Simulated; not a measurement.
# Sr4Ir8, PBEsol: a self-consistent calculation at fixed positions

Program: an electronic-structure code (development build), plane waves with its own PAW datasets. The cell is strained, with displaced atoms. It was generated, and needn't be a real material.

## Input

Lengths are in Å, energies in eV and positions fractional. Keys for the starting density, mixing and convergence are left out.

```yaml
crystal:
  lattice:
    - [-4.04012, 7.979231, 4.044443]
    - [4.015099, 0.011795, 3.995833]
    - [4.043748, 3.999856, -0.016853]
  atoms:
    - { symbol: Sr, position: [0.021358, 0.017496, 0.982059] }
    - { symbol: Sr, position: [0.498762, 0.505655, 0.025873] }
    - { symbol: Sr, position: [0.128863, 0.404704, 0.212725] }
    - { symbol: Sr, position: [0.610047, 0.8474, 0.275701] }
    - { symbol: Ir, position: [0.335325, 0.965485, 0.681175] }
    - { symbol: Ir, position: [0.791514, 0.438835, 0.625601] }
    - { symbol: Ir, position: [0.036109, 0.689368, 0.620854] }
    - { symbol: Ir, position: [0.584028, 0.202115, 0.63837] }
    - { symbol: Ir, position: [0.321936, 0.918188, 0.155195] }
    - { symbol: Ir, position: [0.805912, 0.473412, 0.116206] }
    - { symbol: Ir, position: [0.314588, 0.465452, 0.611327] }
    - { symbol: Ir, position: [0.80907, 0.973462, 0.609232] }
kpoints:
  mp_grid: { grid: [2, 4, 4], shift: [0.5, 0.5, 0.5] }
magnetization:
  spin_polarized: false
scf:
  occupations: { method: fermi_dirac, width: 0.0122 }
  lower_state_search: "off"
hamiltonian:
  pseudopotentials: { kind: paw }
  xc: pbesol
basis:
  ecutwfc: 420
```

## Result

- Free energy: -108360.5077 eV per cell, -9030.0423 eV per atom (its zero depends on the PAW datasets)
- Energy extrapolated to zero smearing: -108360.5023 eV per cell
- Valence electrons: 176
- k-points at the start of the run: 16
- Spin: not polarised

Electrons near each atom are the smooth valence density's integral over a sphere (radii in Å: Sr 1.40, Ir 1.40). The spheres may overlap, only waves up to 11 Å⁻¹ are summed, and the values aren't ionic charges.

| Atom | Electrons |
|---|---|
| Sr 1 | 8.10 |
| Sr 2 | 8.15 |
| Sr 3 | 8.10 |
| Sr 4 | 8.17 |
| Ir 5 | 15.86 |
| Ir 6 | 15.93 |
| Ir 7 | 15.75 |
| Ir 8 | 16.03 |
| Ir 9 | 15.87 |
| Ir 10 | 15.80 |
| Ir 11 | 15.82 |
| Ir 12 | 15.84 |

Long-wave Fourier components of the smooth valence density, as its integral over the cell times exp(-iG·r), in electrons:

| h k l | d, Å | Re | Im |
|---|---|---|---|
| 1 0 0 | 9.296 | -5.09 | 4.98 |
| 0 1 1 | 4.853 | 7.53 | 7.15 |
| 1 0 1 | 4.829 | -3.01 | -6.67 |
| 0 1 0 | 4.825 | -3.64 | 2.59 |
| 0 0 1 | 4.654 | -22.5 | 24.5 |
| 2 0 0 | 4.648 | -22.6 | 23.6 |
| 1 1 1 | 4.629 | -27.4 | -26.9 |
| 1 -1 0 | 4.611 | -24.5 | -23.6 |
| 1 -1 -1 | 4.035 | -3.47 | -0.43 |
| 1 1 0 | 4.016 | 2.06 | -2.00 |
| 2 0 1 | 3.992 | 0.24 | -2.37 |
| 1 0 -1 | 3.712 | 3.87 | -6.17 |
| 2 1 1 | 3.675 | -6.69 | -10.7 |
| 2 -1 0 | 3.669 | 10.7 | -2.23 |

This state isn't known to be the ground state.
